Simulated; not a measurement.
# Ga3LaPd2, PBE: a self-consistent calculation at fixed positions

Program: an electronic-structure code (development build), plane waves with its own PAW datasets. The cell is strained, with displaced atoms. It was generated, and needn't be a real material.

## Input

Lengths are in Å, energies in eV and positions fractional. Keys for the starting density, mixing and convergence are left out.

```yaml
crystal:
  lattice:
    - [5.46967, 0.019882, -0.02895]
    - [-2.717617, 4.750496, 0.012459]
    - [-0.022738, -0.001828, 4.406044]
  atoms:
    - { symbol: Ga, position: [0.583222, 0.023321, 0.486009] }
    - { symbol: Ga, position: [0.469768, 0.472282, 0.454994] }
    - { symbol: Ga, position: [0.969235, 0.50141, 0.524096] }
    - { symbol: La, position: [0.983996, 0.026473, 0.018023] }
    - { symbol: Pd, position: [0.385811, 0.646463, 0.02222] }
    - { symbol: Pd, position: [0.667221, 0.311133, 0.053176] }
kpoints:
  mp_grid: { grid: [4, 4, 4], shift: [0.5, 0.5, 0.0] }
magnetization:
  spin_polarized: false
scf:
  occupations: { method: fermi_dirac }
  lower_state_search: "off"
hamiltonian:
  pseudopotentials: { kind: paw }
  xc: pbe
basis:
  ecutwfc: 420
```

## Result

- Free energy: -31547.7448 eV per cell, -5257.9575 eV per atom (its zero depends on the PAW datasets)
- Energy extrapolated to zero smearing: -31547.6973 eV per cell
- Valence electrons: 86
- k-points at the start of the run: 32
- Spin: not polarised

Electrons near each atom are the smooth valence density's integral over a sphere (radii in Å: Ga 1.40, La 1.40, Pd 1.40). The spheres may overlap, only waves up to 11 Å⁻¹ are summed, and the values aren't ionic charges.

| Atom | Electrons |
|---|---|
| Ga 1 | 12.28 |
| Ga 2 | 12.36 |
| Ga 3 | 12.13 |
| La 4 | 8.27 |
| Pd 5 | 17.41 |
| Pd 6 | 17.50 |

Long-wave Fourier components of the smooth valence density, as its integral over the cell times exp(-iG·r), in electrons:

| h k l | d, Å | Re | Im |
|---|---|---|---|
| 0 1 0 | 4.760 | -18.7 | -6.57 |
| 1 0 0 | 4.757 | -21.3 | 9.44 |
| 1 -1 0 | 4.728 | -13.5 | 7.08 |
| 0 0 1 | 4.406 | 3.12 | -9.90 |
| 1 0 -1 | 3.248 | -4.78 | -9.80 |
| 1 -1 -1 | 3.237 | 5.81 | 3.63 |
| 0 1 -1 | 3.235 | 4.67 | -1.39 |
| 0 1 1 | 3.232 | -1.49 | 3.46 |
| 1 0 1 | 3.217 | -0.62 | 5.27 |
| 1 -1 1 | 3.209 | 4.39 | 1.38 |
| 1 1 0 | 2.754 | 17.5 | 5.95 |
| 1 -2 0 | 2.736 | 13.8 | -2.44 |
| 2 -1 0 | 2.735 | 10.2 | -19.9 |
| 0 2 0 | 2.380 | 15.9 | -3.06 |

This state isn't known to be the ground state.
